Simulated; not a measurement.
# C2HN2S2, r2SCAN: a self-consistent calculation at fixed positions

Program: an electronic-structure code (development build), plane waves with its own PAW datasets. The cell is a known structure type with other elements put in, at an estimated volume. It was generated, and needn't be a real material.

## Input

Lengths are in Å, energies in eV and positions fractional. Keys for the starting density, mixing and convergence are left out.

```yaml
crystal:
  lattice:
    - [0.0, 3.790797, 0.0]
    - [5.100976, -1.895398, 0.0]
    - [0.555368, 0.0, -6.009473]
  atoms:
    - { symbol: C, position: [0.2597, 0.5194, 0.7739] }
    - { symbol: C, position: [0.7403, 0.4806, 0.2261] }
    - { symbol: H, position: [0.0, 0.0, 0.0] }
    - { symbol: "N", position: [0.358, 0.716, 0.8362] }
    - { symbol: "N", position: [0.642, 0.284, 0.1638] }
    - { symbol: S, position: [0.1269, 0.2538, 0.6778] }
    - { symbol: S, position: [0.8731, 0.7462, 0.3222] }
kpoints:
  mp_grid: { grid: [5, 4, 3], shift: [0.0, 0.5, 0.5] }
magnetization:
  spin_polarized: false
scf:
  occupations: { method: fermi_dirac, width: 0.0416 }
  lower_state_search: "off"
hamiltonian:
  pseudopotentials: { kind: paw }
  xc: r2scan
basis:
  ecutwfc: 500
```

## Result

- Free energy: -3093.4942 eV per cell, -441.9277 eV per atom (its zero depends on the PAW datasets)
- Energy extrapolated to zero smearing: -3093.4814 eV per cell
- Valence electrons: 31
- k-points at the start of the run: 30
- Spin: not polarised

Electrons near each atom are the smooth valence density's integral over a sphere (radii in Å: C 1.06, H 0.66, N 1.02, S 1.32). The spheres may overlap, only waves up to 11 Å⁻¹ are summed, and the values aren't ionic charges.

| Atom | Electrons |
|---|---|
| C 1 | 5.34 |
| C 2 | 5.34 |
| H 3 | 0.36 |
| N 4 | 5.41 |
| N 5 | 5.41 |
| S 6 | 5.71 |
| S 7 | 5.71 |

Long-wave Fourier components of the smooth valence density, as its integral over the cell times exp(-iG·r), in electrons:

| h k l | d, Å | Re | Im |
|---|---|---|---|
| 0 0 1 | 6.010 | 2.42 | 0.00 |
| 0 1 0 | 5.079 | -7.55 | 0.00 |
| 0 1 1 | 4.068 | -1.71 | 0.00 |
| 0 1 -1 | 3.714 | 0.22 | 0.00 |
| 1 0 0 | 3.552 | -0.16 | 0.00 |
| 1 -1 0 | 3.552 | -0.16 | 0.00 |
| 1 0 1 | 3.102 | 9.25 | 0.00 |
| 1 -1 -1 | 3.102 | 9.25 | 0.00 |
| 1 0 -1 | 3.015 | -15.6 | 0.00 |
| 1 -1 1 | 3.015 | -15.6 | 0.00 |
| 0 0 2 | 3.005 | -10.1 | 0.00 |
| 0 1 2 | 2.697 | -3.82 | 0.00 |
| 0 2 0 | 2.540 | -4.98 | 0.00 |
| 1 1 0 | 2.525 | 3.43 | 0.00 |

This state isn't known to be the ground state.
